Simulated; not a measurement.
# Zn2YCl, B3LYP: a self-consistent calculation at fixed positions

Program: an electronic-structure code (development build), plane waves with its own PAW datasets. The cell is a known structure type with other elements put in, then strained and with its atoms displaced. It was generated, and needn't be a real material.

## Input

Lengths are in Å, energies in eV and positions fractional. Keys for the starting density, mixing and convergence are left out.

```yaml
crystal:
  lattice:
    - [0.134679, 3.284293, 3.210399]
    - [3.384213, -0.089761, 3.434839]
    - [3.309283, 3.433802, -0.014831]
  atoms:
    - { symbol: Zn, position: [0.237884, 0.239853, 0.271229] }
    - { symbol: Zn, position: [0.760439, 0.737191, 0.70276] }
    - { symbol: "Y", position: [0.501165, 0.526576, 0.511849] }
    - { symbol: Cl, position: [0.992216, 0.019761, 0.021547] }
kpoints:
  mp_grid: { grid: [3, 3, 3], shift: [0, 0, 0] }
magnetization:
  spin_polarized: false
scf:
  occupations: { method: fermi_dirac }
hamiltonian:
  pseudopotentials: { kind: paw }
  xc: b3lyp
basis:
  ecutwfc: 420
```

## Result

The hybrid ran on the mesh above. Its free energy and density were then corrected to a 5×5×5 mesh, by adding the change that a BLYP run showed between the two meshes.

- Free energy: -11597.9322 eV per cell, -2899.4831 eV per atom (its zero depends on the PAW datasets)
- Valence electrons: 42
- k-points at the start of the run: 14
- Spin: not polarised

Electrons near each atom are the smooth valence density's integral over a sphere (radii in Å: Zn 1.40, Y 1.40, Cl 1.28). The spheres may overlap, only waves up to 11 Å⁻¹ are summed, and the values aren't ionic charges.

| Atom | Electrons |
|---|---|
| Zn 1 | 11.32 |
| Zn 2 | 11.37 |
| Y 3 | 9.04 |
| Cl 4 | 6.26 |

Long-wave Fourier components of the smooth valence density, as its integral over the cell times exp(-iG·r), in electrons:

| h k l | d, Å | Re | Im |
|---|---|---|---|
| 0 1 0 | 4.000 | -2.31 | 0.59 |
| 0 0 1 | 3.878 | -6.21 | -0.43 |
| 1 1 1 | 3.865 | 0.91 | 1.21 |
| 1 0 0 | 3.656 | -0.56 | 0.26 |
| 1 0 1 | 3.397 | -7.80 | -2.40 |
| 1 1 0 | 3.319 | -8.07 | -2.72 |
| 0 1 1 | 3.274 | -7.76 | -5.05 |
| 0 1 -1 | 2.464 | 21.3 | -0.50 |
| 1 2 1 | 2.409 | 20.0 | 0.97 |
| 1 1 2 | 2.383 | 19.2 | 1.22 |
| 1 -1 0 | 2.333 | 20.2 | 0.02 |
| 2 1 1 | 2.293 | 19.6 | 1.09 |
| 1 0 -1 | 2.259 | 19.1 | -0.40 |
| 1 -1 1 | 2.079 | -3.23 | -0.18 |

This state isn't known to be the ground state.
